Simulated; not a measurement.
# P4Co2, a composed functional: a self-consistent calculation at fixed positions

Program: an electronic-structure code (development build), plane waves with its own PAW datasets. The cell is a known structure type with other elements put in, at an estimated volume. It was generated, and needn't be a real material.

## Input

Lengths are in Å, energies in eV and positions fractional. Keys for the starting density, mixing and convergence are left out.

```yaml
crystal:
  lattice:
    - [-2.87025385, 2.87025385, 2.46079772]
    - [2.87025385, -2.87025385, 2.46079772]
    - [2.87025385, 2.87025385, -2.46079772]
  atoms:
    - { symbol: P, position: [0.658, 0.158, 0.816] }
    - { symbol: P, position: [0.158, 0.342, 0.5] }
    - { symbol: P, position: [0.342, 0.842, 0.184] }
    - { symbol: P, position: [0.842, 0.658, 0.5] }
    - { symbol: Co, position: [0.25, 0.25, 0.0] }
    - { symbol: Co, position: [0.75, 0.75, 0.0] }
kpoints:
  mp_grid: { grid: [5, 5, 5], shift: [0.5, 0.5, 0.5] }
magnetization:
  spin_polarized: false
scf:
  occupations: { method: fermi_dirac }
  lower_state_search: "off"
hamiltonian:
  pseudopotentials: { kind: paw }
  xc: { exchange: slater, correlation: pbe }
basis:
  ecutwfc: 420
```

## Result

- Free energy: -12911.8178 eV per cell, -2151.9696 eV per atom (its zero depends on the PAW datasets)
- Energy extrapolated to zero smearing: -12911.7424 eV per cell
- Valence electrons: 54
- k-points at the start of the run: 18
- Spin: not polarised

Electrons near each atom are the smooth valence density's integral over a sphere (radii in Å: P 1.39, Co 1.39). The spheres may overlap, only waves up to 11 Å⁻¹ are summed, and the values aren't ionic charges.

| Atom | Electrons |
|---|---|
| P 1 | 4.42 |
| P 2 | 4.42 |
| P 3 | 4.42 |
| P 4 | 4.42 |
| Co 5 | 17.08 |
| Co 6 | 17.08 |

Long-wave Fourier components of the smooth valence density, as its integral over the cell times exp(-iG·r), in electrons:

| h k l | d, Å | Re | Im |
|---|---|---|---|
| 0 0 1 | 4.059 | 25.2 | 0.00 |
| 1 -1 0 | 4.059 | 25.2 | 0.00 |
| 1 -1 1 | 2.870 | 22.2 | 0.00 |
| 1 -1 -1 | 2.870 | 22.2 | 0.00 |
| 1 1 -1 | 2.461 | -18.7 | 0.00 |
| 0 1 1 | 2.276 | 2.04 | 0.00 |
| 0 1 -2 | 2.276 | -2.04 | 0.00 |
| 1 0 1 | 2.276 | -2.04 | 0.00 |
| 1 0 -2 | 2.276 | 2.04 | 0.00 |
| 1 -2 0 | 2.276 | -2.04 | 0.00 |
| 1 -2 1 | 2.276 | 2.04 | 0.00 |
| 2 -1 0 | 2.276 | 2.04 | 0.00 |
| 2 -1 -1 | 2.276 | -2.04 | 0.00 |
| 0 2 -1 | 2.104 | -20.4 | 0.00 |

This state isn't known to be the ground state.
